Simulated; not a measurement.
# Cu3O7LaBa2, a composed functional: a self-consistent calculation at fixed positions

Program: an electronic-structure code (development build), plane waves with its own PAW datasets. The cell is a known structure type with other elements put in, then strained and with its atoms displaced. It was generated, and needn't be a real material.

## Input

Lengths are in Å, energies in eV and positions fractional. Keys for the starting density, mixing and convergence are left out.

```yaml
crystal:
  lattice:
    - [3.867111, 0.113184, 0.07658]
    - [0.114831, 3.976434, 0.020669]
    - [0.233399, 0.062093, 11.867193]
  atoms:
    - { symbol: Cu, position: [0.992339, 0.980317, 0.002025] }
    - { symbol: O, position: [0.01233, 0.502354, 0.998161] }
    - { symbol: La, position: [0.526208, 0.4631, 0.506351] }
    - { symbol: O, position: [0.494313, 0.041054, 0.358284] }
    - { symbol: O, position: [0.478308, 0.015345, 0.644251] }
    - { symbol: O, position: [0.992384, 0.522973, 0.34922] }
    - { symbol: O, position: [0.986451, 0.489404, 0.646284] }
    - { symbol: Cu, position: [0.014744, 0.968034, 0.351141] }
    - { symbol: Cu, position: [0.003867, 0.982272, 0.636597] }
    - { symbol: O, position: [0.993979, 7.4e-05, 0.164559] }
    - { symbol: O, position: [0.015507, 0.980817, 0.842208] }
    - { symbol: Ba, position: [0.507841, 0.518943, 0.180831] }
    - { symbol: Ba, position: [0.52318, 0.503102, 0.817611] }
kpoints:
  mp_grid: { grid: [5, 5, 2], shift: [0.5, 0.5, 0.0] }
magnetization:
  spin_polarized: false
scf:
  occupations: { method: fermi_dirac }
  lower_state_search: "off"
hamiltonian:
  pseudopotentials: { kind: paw }
  xc: { exchange: rpbe, correlation: lda }
basis:
  ecutwfc: 420
```

## Result

- Free energy: -42401.8894 eV per cell, -3261.6838 eV per atom (its zero depends on the PAW datasets)
- Energy extrapolated to zero smearing: -42401.7954 eV per cell
- Valence electrons: 130
- k-points at the start of the run: 26
- Spin: not polarised

Electrons near each atom are the smooth valence density's integral over a sphere (radii in Å: Cu 1.40, O 0.95, La 1.40, Ba 1.40). The spheres may overlap, only waves up to 11 Å⁻¹ are summed, and the values aren't ionic charges.

| Atom | Electrons |
|---|---|
| Cu 1 | 19.05 |
| O 2 | 5.62 |
| La 3 | 8.28 |
| O 4 | 5.70 |
| O 5 | 5.73 |
| O 6 | 5.72 |
| O 7 | 5.71 |
| Cu 8 | 19.23 |
| Cu 9 | 19.08 |
| O 10 | 5.65 |
| O 11 | 5.63 |
| Ba 12 | 7.44 |
| Ba 13 | 7.44 |

Long-wave Fourier components of the smooth valence density, as its integral over the cell times exp(-iG·r), in electrons:

| h k l | d, Å | Re | Im |
|---|---|---|---|
| 0 0 1 | 11.860 | -9.26 | -0.79 |
| 0 0 2 | 5.930 | 3.04 | -1.50 |
| 0 1 0 | 3.971 | 36.2 | 5.57 |
| 0 0 3 | 3.953 | 42.4 | 4.32 |
| 1 0 0 | 3.860 | 47.2 | -0.06 |
| 0 1 1 | 3.776 | -0.94 | 0.81 |
| 0 1 -1 | 3.756 | -3.84 | 2.82 |
| 1 0 1 | 3.713 | 7.82 | -0.36 |
| 1 0 -1 | 3.629 | 8.68 | 2.17 |
| 0 1 2 | 3.313 | -0.90 | -1.31 |
| 1 0 2 | 3.294 | 10.1 | 0.78 |
| 0 1 -2 | 3.287 | 2.48 | 0.03 |
| 1 0 -2 | 3.179 | 7.81 | 1.56 |
| 0 0 4 | 2.965 | -25.2 | -4.86 |

This state isn't known to be the ground state.
